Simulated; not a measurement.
# Lu4Cu4, PBE: a self-consistent calculation at fixed positions

Program: an electronic-structure code (development build), plane waves with its own PAW datasets. The cell is a known structure type with other elements put in, at an estimated volume. It was generated, and needn't be a real material.

## Input

Lengths are in Å, energies in eV and positions fractional. Keys for the starting density, mixing and convergence are left out.

```yaml
crystal:
  lattice:
    - [6.948784, 0.0, 0.0]
    - [0.0, 4.093119, 0.0]
    - [0.0, 0.0, 6.054009]
  atoms:
    - { symbol: Lu, position: [0.167, 0.25, 0.1469] }
    - { symbol: Lu, position: [0.333, 0.75, 0.6469] }
    - { symbol: Lu, position: [0.667, 0.25, 0.3531] }
    - { symbol: Lu, position: [0.833, 0.75, 0.8531] }
    - { symbol: Cu, position: [0.0413, 0.25, 0.6034] }
    - { symbol: Cu, position: [0.4587, 0.75, 0.1034] }
    - { symbol: Cu, position: [0.5413, 0.25, 0.8966] }
    - { symbol: Cu, position: [0.9587, 0.75, 0.3966] }
kpoints:
  mp_grid: { grid: [3, 5, 3], shift: [0.5, 0.0, 0.5] }
magnetization:
  spin_polarized: false
scf:
  occupations: { method: cold, width: 0.0821 }
  lower_state_search: "off"
hamiltonian:
  pseudopotentials: { kind: paw }
  xc: pbe
basis:
  ecutwfc: 420
```

## Result

- Free energy: -85431.9972 eV per cell, -10678.9996 eV per atom (its zero depends on the PAW datasets)
- Energy extrapolated to zero smearing: -85431.9941 eV per cell
- Valence electrons: 176
- k-points at the start of the run: 12
- Spin: not polarised

Electrons near each atom are the smooth valence density's integral over a sphere (radii in Å: Lu 1.40, Cu 1.40). The spheres may overlap, only waves up to 11 Å⁻¹ are summed, and the values aren't ionic charges.

| Atom | Electrons |
|---|---|
| Lu 1 | 22.74 |
| Lu 2 | 22.74 |
| Lu 3 | 22.74 |
| Lu 4 | 22.74 |
| Cu 5 | 18.61 |
| Cu 6 | 18.61 |
| Cu 7 | 18.61 |
| Cu 8 | 18.61 |

Long-wave Fourier components of the smooth valence density, as the integral over the cell of the density times exp(-iG·r), in electrons:

| h k l | d, Å | Re | Im |
|---|---|---|---|
| 1 0 1 | 4.565 | -26.8 | 0.00 |
| 1 0 -1 | 4.565 | -26.8 | 0.00 |
| 2 0 0 | 3.474 | 16.5 | 0.00 |
| 0 1 1 | 3.391 | -21.3 | 0.00 |
| 0 1 -1 | 3.391 | 21.3 | 0.00 |
| 1 1 1 | 3.047 | -24.2 | 0.00 |
| 1 1 -1 | 3.047 | -24.2 | 0.00 |
| 1 -1 1 | 3.047 | 24.2 | 0.00 |
| 1 -1 -1 | 3.047 | 24.2 | 0.00 |
| 0 0 2 | 3.027 | -3.12 | 0.00 |
| 2 0 1 | 3.013 | -29.8 | 0.00 |
| 2 0 -1 | 3.013 | 29.8 | 0.00 |
| 1 0 2 | 2.775 | -68.3 | 0.00 |
| 1 0 -2 | 2.775 | 68.3 | 0.00 |

This state isn't known to be the ground state.
